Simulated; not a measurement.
# MgK2H4, PBEsol: a self-consistent calculation at fixed positions

Program: an electronic-structure code (development build), plane waves with its own PAW datasets. The cell matches entry 1525678 of the Crystallography Open Database, at 0.993 times its volume per atom.

## Input

Lengths are in Å, energies in eV and positions fractional. Keys for the starting density, mixing and convergence are left out.

```yaml
crystal:
  lattice:
    - [0.0, 4.026536, 0.0]
    - [4.026536, 0.0, 0.0]
    - [2.013268, 2.013268, -6.779945]
  atoms:
    - { symbol: Mg, position: [0.0, 0.0, 0.0] }
    - { symbol: K, position: [0.3513, 0.3513, 0.2974] }
    - { symbol: K, position: [0.6487, 0.6487, 0.7026] }
    - { symbol: H, position: [0.1472, 0.1472, 0.7056] }
    - { symbol: H, position: [0.8528, 0.8528, 0.2944] }
    - { symbol: H, position: [0.5, 0.0, 0.0] }
    - { symbol: H, position: [0.0, 0.5, 0.0] }
kpoints:
  mp_grid: { grid: [5, 5, 3], shift: [0.5, 0.5, 0.0] }
magnetization:
  spin_polarized: false
scf:
  occupations: { method: cold, width: 0.2734 }
  lower_state_search: "off"
hamiltonian:
  pseudopotentials: { kind: paw }
  xc: pbesol
basis:
  ecutwfc: 420
```

## Result

- Free energy: -5008.5555 eV per cell, -715.5079 eV per atom (its zero depends on the PAW datasets)
- Energy extrapolated to zero smearing: -5008.5555 eV per cell
- Valence electrons: 32
- k-points at the start of the run: 24
- Spin: not polarised

Electrons near each atom are the smooth valence density's integral over a sphere (radii in Å: Mg 1.40, K 1.40, H 0.66). The spheres may overlap, only waves up to 11 Å⁻¹ are summed, and the values aren't ionic charges.

| Atom | Electrons |
|---|---|
| Mg 1 | 9.03 |
| K 2 | 7.84 |
| K 3 | 7.84 |
| H 4 | 0.62 |
| H 5 | 0.62 |
| H 6 | 0.64 |
| H 7 | 0.64 |

Long-wave Fourier components of the smooth valence density, as its integral over the cell times exp(-iG·r), in electrons:

| h k l | d, Å | Re | Im |
|---|---|---|---|
| 0 0 1 | 6.780 | 6.04 | 0.00 |
| 0 1 0 | 3.860 | 1.68 | 0.00 |
| 0 1 1 | 3.860 | 1.68 | 0.00 |
| 1 0 0 | 3.860 | 1.68 | 0.00 |
| 1 0 1 | 3.860 | 1.68 | 0.00 |
| 0 0 2 | 3.390 | -1.66 | 0.00 |
| 0 1 2 | 3.007 | 15.1 | 0.00 |
| 0 1 -1 | 3.007 | 15.1 | 0.00 |
| 1 0 2 | 3.007 | 15.1 | 0.00 |
| 1 0 -1 | 3.007 | 15.1 | 0.00 |
| 1 1 1 | 2.847 | 16.6 | 0.00 |
| 1 -1 0 | 2.847 | 16.6 | 0.00 |
| 1 1 0 | 2.625 | 2.24 | 0.00 |
| 1 1 2 | 2.625 | 2.24 | 0.00 |

This state isn't known to be the ground state.
